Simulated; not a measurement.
# F6KTl2Mo, LDA: a self-consistent calculation at fixed positions

Program: an electronic-structure code (development build), plane waves with its own PAW datasets. The cell is strained, with displaced atoms. It was generated, and needn't be a real material.

## Input

Lengths are in Å, energies in eV and positions fractional. Keys for the starting density, mixing and convergence are left out.

```yaml
crystal:
  lattice:
    - [0.007166, 4.494648, 4.474348]
    - [4.446336, 0.02642, 4.455095]
    - [4.458483, 4.487542, 0.014272]
  atoms:
    - { symbol: F, position: [0.78446, 0.187583, 0.261238] }
    - { symbol: F, position: [0.262181, 0.754392, 0.221699] }
    - { symbol: F, position: [0.183622, 0.790404, 0.782572] }
    - { symbol: F, position: [0.784288, 0.266106, 0.760313] }
    - { symbol: F, position: [0.189861, 0.220992, 0.763732] }
    - { symbol: F, position: [0.805409, 0.752411, 0.228915] }
    - { symbol: K, position: [0.546424, 0.479245, 0.484843] }
    - { symbol: Tl, position: [0.227509, 0.283092, 0.216806] }
    - { symbol: Tl, position: [0.744347, 0.736789, 0.710389] }
    - { symbol: Mo, position: [0.997597, 0.985383, 0.990625] }
kpoints:
  mp_grid: { grid: [4, 4, 4], shift: [0.0, 0.0, 0.0] }
magnetization:
  spin_polarized: false
scf:
  occupations: { method: fermi_dirac, width: 0.0165 }
  lower_state_search: "off"
hamiltonian:
  pseudopotentials: { kind: paw }
  xc: lda
basis:
  ecutwfc: 420
```

## Result

- Free energy: -33397.0508 eV per cell, -3339.7051 eV per atom (its zero depends on the PAW datasets)
- Energy extrapolated to zero smearing: -33397.0372 eV per cell
- Valence electrons: 91
- k-points at the start of the run: 36
- Spin: not polarised

Electrons near each atom are the smooth valence density's integral over a sphere (radii in Å: F 0.96, K 1.40, Tl 1.40, Mo 1.40). The spheres may overlap, only waves up to 11 Å⁻¹ are summed, and the values aren't ionic charges.

| Atom | Electrons |
|---|---|
| F 1 | 6.67 |
| F 2 | 6.63 |
| F 3 | 6.77 |
| F 4 | 6.69 |
| F 5 | 6.71 |
| F 6 | 6.74 |
| K 7 | 7.99 |
| Tl 8 | 11.09 |
| Tl 9 | 11.10 |
| Mo 10 | 13.44 |

Long-wave Fourier components of the smooth valence density, as its integral over the cell times exp(-iG·r), in electrons:

| h k l | d, Å | Re | Im |
|---|---|---|---|
| 1 1 1 | 5.170 | 14.2 | 2.82 |
| 1 0 0 | 5.159 | 14.7 | 2.67 |
| 0 0 1 | 5.148 | 7.32 | -0.20 |
| 0 1 0 | 5.129 | 5.88 | 0.66 |
| 1 0 1 | 4.478 | 10.8 | -5.28 |
| 1 1 0 | 4.457 | 11.6 | -2.07 |
| 0 1 1 | 4.449 | 11.8 | 2.00 |
| 2 1 1 | 3.171 | 18.6 | 7.93 |
| 1 1 2 | 3.163 | 15.1 | 12.4 |
| 1 0 -1 | 3.151 | 18.1 | -8.99 |
| 1 -1 0 | 3.149 | 17.4 | -0.71 |
| 0 1 -1 | 3.147 | 15.7 | -0.75 |
| 1 2 1 | 3.147 | 17.2 | -0.42 |
| 2 1 2 | 2.706 | 1.27 | 4.22 |

This state isn't known to be the ground state.
